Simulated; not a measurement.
# Ga2B2O6, r2SCAN: a self-consistent calculation at fixed positions

Program: an electronic-structure code (development build), plane waves with its own PAW datasets. The cell matches entry 1520321 of the Crystallography Open Database, at 1.007 times its volume per atom.

## Input

Lengths are in Å, energies in eV and positions fractional. Keys for the starting density, mixing and convergence are left out.

```yaml
crystal:
  lattice:
    - [2.288132, 3.963155, 0.0]
    - [-2.288132, 3.963155, 0.0]
    - [0.0, -2.642104, 4.736196]
  atoms:
    - { symbol: Ga, position: [0.0, 0.0, 0.0] }
    - { symbol: Ga, position: [0.5, 0.5, 0.5] }
    - { symbol: B, position: [0.25, 0.25, 0.75] }
    - { symbol: B, position: [0.75, 0.75, 0.25] }
    - { symbol: O, position: [0.55201, 0.25, 0.75] }
    - { symbol: O, position: [0.94799, 0.55201, 0.75] }
    - { symbol: O, position: [0.25, 0.94799, 0.75] }
    - { symbol: O, position: [0.44799, 0.75, 0.25] }
    - { symbol: O, position: [0.05201, 0.44799, 0.25] }
    - { symbol: O, position: [0.75, 0.05201, 0.25] }
kpoints:
  mp_grid: { grid: [5, 5, 4], shift: [0.0, 0.0, 0.0] }
magnetization:
  spin_polarized: false
scf:
  occupations: { method: fermi_dirac }
  lower_state_search: "off"
hamiltonian:
  pseudopotentials: { kind: paw }
  xc: r2scan
basis:
  ecutwfc: 500
```

## Result

- Free energy: -11312.9711 eV per cell, -1131.2971 eV per atom (its zero depends on the PAW datasets)
- Energy extrapolated to zero smearing: -11312.9711 eV per cell
- Valence electrons: 68
- k-points at the start of the run: 33
- Spin: not polarised

Electrons near each atom are the smooth valence density's integral over a sphere (radii in Å: Ga 1.40, B 1.15, O 0.95). The spheres may overlap, only waves up to 11 Å⁻¹ are summed, and the values aren't ionic charges.

| Atom | Electrons |
|---|---|
| Ga 1 | 12.74 |
| Ga 2 | 12.74 |
| B 3 | 5.24 |
| B 4 | 5.24 |
| O 5 | 5.97 |
| O 6 | 5.97 |
| O 7 | 5.97 |
| O 8 | 5.97 |
| O 9 | 5.97 |
| O 10 | 5.97 |

Long-wave Fourier components of the smooth valence density, as its integral over the cell times exp(-iG·r), in electrons:

| h k l | d, Å | Re | Im |
|---|---|---|---|
| 0 1 -1 | 3.461 | 12.8 | 0.00 |
| 1 0 -1 | 3.461 | 12.8 | 0.00 |
| 1 1 0 | 3.461 | 12.8 | 0.00 |
| 0 1 1 | 2.645 | 21.5 | 0.00 |
| 1 0 1 | 2.645 | 21.5 | 0.00 |
| 1 1 -2 | 2.645 | 21.5 | 0.00 |
| 0 0 2 | 2.368 | -8.42 | 0.00 |
| 1 -1 0 | 2.288 | 6.24 | 0.00 |
| 1 2 -1 | 2.288 | 6.24 | 0.00 |
| 2 1 -1 | 2.288 | 6.24 | 0.00 |
| 1 -1 1 | 2.060 | 16.1 | 0.00 |
| 1 -1 -1 | 2.060 | -16.1 | 0.00 |
| 1 2 0 | 2.060 | 16.1 | 0.00 |
| 1 2 -2 | 2.060 | -16.1 | 0.00 |

This state isn't known to be the ground state.
